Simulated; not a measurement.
# P2Li2Be2Cr2CB2, LDA: a self-consistent calculation at fixed positions

Program: an electronic-structure code (development build), plane waves with its own PAW datasets. The cell is a stack of two films. It was generated, and needn't be a real material.

## Input

Lengths are in Å, energies in eV and positions fractional. Keys for the starting density, mixing and convergence are left out.

```yaml
crystal:
  lattice:
    - [5.740011, -0.020485, 0.011024]
    - [-0.348017, -3.157097, -0.005074]
    - [0.013931, 0.01003, 7.251367]
  atoms:
    - { symbol: P, position: [0.616559, 0.880951, 0.452041] }
    - { symbol: P, position: [0.065039, 0.373827, 0.142905] }
    - { symbol: Li, position: [0.193041, 0.882877, 0.45419] }
    - { symbol: Li, position: [0.49158, 0.374254, 0.152525] }
    - { symbol: Be, position: [0.840348, 0.380121, 0.452706] }
    - { symbol: Be, position: [0.840422, 0.866477, 0.151533] }
    - { symbol: Cr, position: [0.954809, 0.455143, 0.750701] }
    - { symbol: Cr, position: [0.540186, 0.744923, 0.752416] }
    - { symbol: C, position: [0.248826, 0.115012, 0.911279] }
    - { symbol: B, position: [0.662347, 0.298864, 0.912258] }
    - { symbol: B, position: [0.838506, 0.886695, 0.905635] }
kpoints:
  mp_grid: { grid: [3, 6, 3], shift: [0.5, 0.5, 0.5] }
magnetization:
  spin_polarized: false
scf:
  occupations: { method: fermi_dirac }
  lower_state_search: "off"
hamiltonian:
  pseudopotentials: { kind: paw }
  xc: lda
basis:
  ecutwfc: 420
```

## Result

- Free energy: -9212.5870 eV per cell, -837.5079 eV per atom (its zero depends on the PAW datasets)
- Energy extrapolated to zero smearing: -9212.4529 eV per cell
- Valence electrons: 58
- k-points at the start of the run: 27
- Spin: not polarised

Electrons near each atom are the smooth valence density's integral over a sphere (radii in Å: P 1.39, Li 1.40, Be 1.31, Cr 1.40, C 1.06, B 1.15). The spheres may overlap, only waves up to 11 Å⁻¹ are summed, and the values aren't ionic charges.

| Atom | Electrons |
|---|---|
| P 1 | 4.82 |
| P 2 | 4.67 |
| Li 3 | 2.80 |
| Li 4 | 3.08 |
| Be 5 | 2.41 |
| Be 6 | 2.63 |
| Cr 7 | 13.74 |
| Cr 8 | 13.77 |
| C 9 | 3.28 |
| B 10 | 3.14 |
| B 11 | 3.35 |

Long-wave Fourier components of the smooth valence density, as its integral over the cell times exp(-iG·r), in electrons:

| h k l | d, Å | Re | Im |
|---|---|---|---|
| 0 0 1 | 7.251 | 4.69 | 21.4 |
| 1 0 0 | 5.708 | 0.52 | 8.27 |
| 1 0 1 | 4.493 | -4.83 | -1.46 |
| 1 0 -1 | 4.477 | 8.09 | -0.10 |
| 0 0 2 | 3.626 | -15.2 | 3.93 |
| 0 1 0 | 3.158 | -7.04 | 4.92 |
| 1 0 2 | 3.065 | -0.88 | -5.74 |
| 1 0 -2 | 3.055 | 0.47 | -4.36 |
| 0 1 -1 | 2.898 | 5.30 | 2.40 |
| 1 -1 0 | 2.897 | -4.78 | 6.71 |
| 0 1 1 | 2.893 | -8.19 | -11.4 |
| 2 0 0 | 2.854 | 13.4 | -2.19 |
| 1 -1 1 | 2.694 | -3.97 | -7.12 |
| 1 -1 -1 | 2.686 | 10.5 | 4.87 |

This state isn't known to be the ground state.
